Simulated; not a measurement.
# Y, a composed functional: a self-consistent calculation at fixed positions

Program: an electronic-structure code (development build), plane waves with its own PAW datasets. The cell is a known structure type with other elements put in, at an estimated volume. It was generated, and needn't be a real material.

## Input

Lengths are in Å, energies in eV and positions fractional. Keys for the starting density, mixing and convergence are left out.

```yaml
crystal:
  lattice:
    - [-2.004211, 2.004211, 2.004211]
    - [2.004211, -2.004211, 2.004211]
    - [2.004211, 2.004211, -2.004211]
  atoms:
    - { symbol: "Y", position: [0.0, 0.0, 0.0] }
kpoints:
  mp_grid: { grid: [6, 6, 6], shift: [0.0, 0.0, 0.0] }
magnetization:
  spin_polarized: false
scf:
  occupations: { method: fermi_dirac }
  lower_state_search: "off"
hamiltonian:
  pseudopotentials: { kind: paw }
  xc: { exchange: { b88: 0.72, rpw86: 0.28 }, correlation: lda }
basis:
  ecutwfc: 420
```

## Result

- Free energy: -3912.9838 eV per cell, -3912.9838 eV per atom (its zero depends on the PAW datasets)
- Energy extrapolated to zero smearing: -3912.9413 eV per cell
- Valence electrons: 11
- k-points at the start of the run: 16
- Spin: not polarised

Electrons near each atom are the smooth valence density's integral over a sphere (radii in Å: Y 1.40). The spheres may overlap, only waves up to 11 Å⁻¹ are summed, and the values aren't ionic charges.

| Atom | Electrons |
|---|---|
| Y 1 | 8.91 |

Long-wave Fourier components of the smooth valence density, as its integral over the cell times exp(-iG·r), in electrons:

| h k l | d, Å | Re | Im |
|---|---|---|---|
| 0 0 1 | 2.834 | 4.88 | 0.00 |
| 0 1 0 | 2.834 | 4.88 | 0.00 |
| 0 1 -1 | 2.834 | 4.88 | 0.00 |
| 1 0 0 | 2.834 | 4.88 | 0.00 |
| 1 0 -1 | 2.834 | 4.88 | 0.00 |
| 1 -1 0 | 2.834 | 4.88 | 0.00 |
| 1 1 -1 | 2.004 | 2.98 | 0.00 |
| 1 -1 1 | 2.004 | 2.98 | 0.00 |
| 1 -1 -1 | 2.004 | 2.98 | 0.00 |
| 0 1 1 | 1.636 | 1.71 | 0.00 |
| 0 1 -2 | 1.636 | 1.71 | 0.00 |
| 1 0 1 | 1.636 | 1.71 | 0.00 |
| 1 0 -2 | 1.636 | 1.71 | 0.00 |
| 1 -2 0 | 1.636 | 1.71 | 0.00 |

This state isn't known to be the ground state.
